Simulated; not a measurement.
# InYbAg2, r2SCAN +U with spin-orbit coupling: a self-consistent calculation at fixed positions

Program: an electronic-structure code (development build), plane waves with its own PAW datasets. The cell is a known structure type with other elements put in, at an estimated volume. It was generated, and needn't be a real material.

## Input

Lengths are in Å, energies in eV and positions fractional. Keys for the starting density, mixing and convergence are left out.

```yaml
crystal:
  lattice:
    - [0.0, 3.411925, 3.411925]
    - [3.411925, 0.0, 3.411925]
    - [3.411925, 3.411925, 0.0]
  atoms:
    - { symbol: In, position: [0.0, 0.0, 0.0] }
    - { symbol: Yb, position: [0.5, 0.5, 0.5], spin: 1, spin_axis: [0.70711, 0.70711, 0.0] }
    - { symbol: Ag, position: [0.25, 0.25, 0.25] }
    - { symbol: Ag, position: [0.75, 0.75, 0.75] }
kpoints:
  mp_grid: { grid: [5, 5, 5], shift: [0.0, 0.0, 0.0] }
magnetization:
  noncollinear: true
  spin_orbit: true
scf:
  occupations: { method: cold, width: 0.0258 }
hamiltonian:
  pseudopotentials: { kind: paw_fr }
  xc: r2scan
  hubbard:
    projectors: all-electron-ortho-atomic
    sites: [{ species: Yb, l: f, u: 5.96, j: 0.89 }]
basis:
  ecutwfc: 500
```

## Result

- Free energy: -34577.4037 eV per cell, -8644.3509 eV per atom (its zero depends on the PAW datasets)
- Energy extrapolated to zero smearing: -34577.4036 eV per cell
- Valence electrons: 75
- k-points at the start of the run: 27
- Spin: spinor wavefunctions
- Total spin moment of the cell: about (0.1, 0.1, 0.0) μB

Electrons near each atom are the smooth valence density's integral over a sphere (radii in Å: In 1.40, Yb 1.40, Ag 1.40). The spheres may overlap, only waves up to 11 Å⁻¹ are summed, and the values aren't ionic charges. The spin moments are the program's own, under a smooth weight round each atom that overlaps its neighbours', so an atom can show some of a neighbour's spin and they needn't add up to the total.

| Atom | Electrons | Spin moment (x, y, z), μB |
|---|---|---|
| In 1 | 11.54 | 0.01, 0.01, 0.00 |
| Yb 2 | 22.22 | 0.01, 0.01, 0.00 |
| Ag 3 | 18.17 | 0.01, 0.01, 0.00 |
| Ag 4 | 18.17 | 0.01, 0.01, 0.00 |

Eigenvalues of the Hubbard occupation matrices (spin and orbital together):

- Yb 2 4f: 0.98 0.98 0.98 0.98 0.99 0.99 0.99 0.99 1.00 1.00 1.00 1.00 1.00 1.00

Long-wave Fourier components of the smooth valence density, as its integral over the cell times exp(-iG·r), in electrons:

| h k l | d, Å | Re | Im |
|---|---|---|---|
| 0 0 1 | 3.940 | -9.62 | 0.00 |
| 0 1 0 | 3.940 | -9.62 | 0.00 |
| 1 0 0 | 3.940 | -9.62 | 0.00 |
| 1 1 1 | 3.940 | -9.62 | 0.00 |
| 0 1 1 | 3.412 | -1.42 | 0.00 |
| 1 0 1 | 3.412 | -1.42 | 0.00 |
| 1 1 0 | 3.412 | -1.42 | 0.00 |
| 0 1 -1 | 2.413 | 41.1 | 0.00 |
| 1 0 -1 | 2.413 | 41.1 | 0.00 |
| 1 1 2 | 2.413 | 41.1 | 0.00 |
| 1 2 1 | 2.413 | 41.1 | 0.00 |
| 1 -1 0 | 2.413 | 41.1 | 0.00 |
| 2 1 1 | 2.413 | 41.1 | 0.00 |
| 0 1 2 | 2.058 | -7.45 | 0.00 |

This state isn't known to be the ground state.
